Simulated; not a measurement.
# O6Ca3Mn2, PBE: a self-consistent calculation at fixed positions

Program: an electronic-structure code (development build), plane waves with its own PAW datasets. The cell is a crystal's, with a point defect. It was generated, and needn't be a real material.

## Input

Lengths are in Å, energies in eV and positions fractional. Keys for the starting density, mixing and convergence are left out.

```yaml
crystal:
  lattice:
    - [-0.062328, 3.708914, -0.04501]
    - [3.814943, -0.062328, -0.077384]
    - [2.080329, 1.94196, -9.955927]
  atoms:
    - { symbol: O, position: [0.998513, 0.999462, 0.995888] }
    - { symbol: Ca, position: [0.315296, 0.332698, 0.37113] }
    - { symbol: Ca, position: [0.679674, 0.674073, 0.623532] }
    - { symbol: O, position: [0.569969, 0.07128, 0.826314] }
    - { symbol: O, position: [0.083856, 0.582885, 0.818196] }
    - { symbol: O, position: [0.918237, 0.414283, 0.175709] }
    - { symbol: Mn, position: [0.109194, 0.105002, 0.802656] }
    - { symbol: Mn, position: [0.896656, 0.909341, 0.197189] }
    - { symbol: O, position: [0.181989, 0.209414, 0.601937] }
    - { symbol: O, position: [0.797854, 0.799644, 0.397151] }
    - { symbol: Ca, position: [0.523457, 0.493603, 0.987277] }
kpoints:
  mp_grid: { grid: [5, 5, 2], shift: [0.5, 0.5, 0.0] }
magnetization:
  spin_polarized: false
scf:
  occupations: { method: fermi_dirac }
  lower_state_search: "off"
hamiltonian:
  pseudopotentials: { kind: paw }
  xc: pbe
basis:
  ecutwfc: 420
```

## Result

- Free energy: -16660.9045 eV per cell, -1514.6277 eV per atom (its zero depends on the PAW datasets)
- Energy extrapolated to zero smearing: -16660.6907 eV per cell
- Valence electrons: 96
- k-points at the start of the run: 26
- Spin: not polarised

Electrons near each atom are the smooth valence density's integral over a sphere (radii in Å: O 0.95, Ca 1.40, Mn 1.40). The spheres may overlap, only waves up to 11 Å⁻¹ are summed, and the values aren't ionic charges.

| Atom | Electrons |
|---|---|
| O 1 | 5.65 |
| Ca 2 | 8.47 |
| Ca 3 | 8.48 |
| O 4 | 5.74 |
| O 5 | 5.71 |
| O 6 | 5.65 |
| Mn 7 | 15.96 |
| Mn 8 | 15.03 |
| O 9 | 5.62 |
| O 10 | 5.62 |
| Ca 11 | 8.48 |

Long-wave Fourier components of the smooth valence density, as its integral over the cell times exp(-iG·r), in electrons:

| h k l | d, Å | Re | Im |
|---|---|---|---|
| 0 0 1 | 9.886 | 9.84 | 5.96 |
| 0 0 2 | 4.943 | -14.2 | 5.64 |
| 0 1 1 | 3.771 | 12.7 | 1.14 |
| 0 1 0 | 3.713 | 9.62 | -3.21 |
| 1 0 1 | 3.660 | 20.0 | -2.59 |
| 1 0 0 | 3.627 | 18.7 | 2.87 |
| 0 1 2 | 3.360 | -4.29 | 4.24 |
| 0 0 3 | 3.295 | -9.37 | 1.22 |
| 1 0 2 | 3.266 | -3.63 | -4.39 |
| 0 1 -1 | 3.241 | -2.46 | -4.30 |
| 1 0 -1 | 3.196 | -5.80 | 5.60 |
| 0 1 3 | 2.803 | -18.0 | 1.13 |
| 1 0 3 | 2.739 | -25.4 | -1.50 |
| 1 -1 0 | 2.703 | 34.4 | 0.83 |

This state isn't known to be the ground state.
